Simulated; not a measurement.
# Hf2F2Sn2, PBE: a self-consistent calculation at fixed positions

Program: an electronic-structure code (development build), plane waves with its own PAW datasets. The cell is a known structure type with other elements put in, at an estimated volume. It was generated, and needn't be a real material.

## Input

Lengths are in Å, energies in eV and positions fractional. Keys for the starting density, mixing and convergence are left out.

```yaml
crystal:
  lattice:
    - [3.631226, 0.0, 0.0]
    - [0.0, 3.631226, 0.0]
    - [0.0, 0.0, 7.97556]
  atoms:
    - { symbol: Hf, position: [0.0, 0.5, 0.241] }
    - { symbol: Hf, position: [0.5, 0.0, 0.759] }
    - { symbol: F, position: [0.0, 0.5, 0.62] }
    - { symbol: F, position: [0.5, 0.0, 0.38] }
    - { symbol: Sn, position: [0.0, 0.0, 0.0] }
    - { symbol: Sn, position: [0.5, 0.5, 0.0] }
kpoints:
  mp_grid: { grid: [5, 5, 3], shift: [0.0, 0.0, 0.5] }
magnetization:
  spin_polarized: false
scf:
  occupations: { method: fermi_dirac, width: 0.0932 }
  lower_state_search: "off"
hamiltonian:
  pseudopotentials: { kind: paw }
  xc: pbe
total_charge: -1
basis:
  ecutwfc: 420
```

## Result

- Free energy: -45086.2842 eV per cell, -7514.3807 eV per atom (its zero depends on the PAW datasets)
- Energy extrapolated to zero smearing: -45086.2052 eV per cell
- Valence electrons: 95
- k-points at the start of the run: 12
- Spin: not polarised

Electrons near each atom are the smooth valence density's integral over a sphere (radii in Å: Hf 1.40, F 0.96, Sn 1.40). The spheres may overlap, only waves up to 11 Å⁻¹ are summed, and the values aren't ionic charges.

| Atom | Electrons |
|---|---|
| Hf 1 | 24.33 |
| Hf 2 | 24.33 |
| F 3 | 6.64 |
| F 4 | 6.64 |
| Sn 5 | 13.39 |
| Sn 6 | 13.39 |

Long-wave Fourier components of the smooth valence density, as its integral over the cell times exp(-iG·r), in electrons:

| h k l | d, Å | Re | Im |
|---|---|---|---|
| 0 0 1 | 7.976 | 18.6 | 0.00 |
| 0 0 2 | 3.988 | -19.5 | 0.00 |
| 0 1 1 | 3.305 | 0.00 | 29.1 |
| 0 1 -1 | 3.305 | 0.00 | -29.1 |
| 1 0 1 | 3.305 | 0.00 | -29.1 |
| 1 0 -1 | 3.305 | 0.00 | 29.1 |
| 0 1 2 | 2.685 | 0.00 | 14.2 |
| 0 1 -2 | 2.685 | 0.00 | -14.2 |
| 1 0 2 | 2.685 | 0.00 | -14.2 |
| 1 0 -2 | 2.685 | 0.00 | 14.2 |
| 0 0 3 | 2.659 | 15.0 | 0.00 |
| 1 1 0 | 2.568 | -26.9 | 0.00 |
| 1 -1 0 | 2.568 | -26.9 | 0.00 |
| 1 1 1 | 2.444 | 18.7 | 0.00 |

This state isn't known to be the ground state.
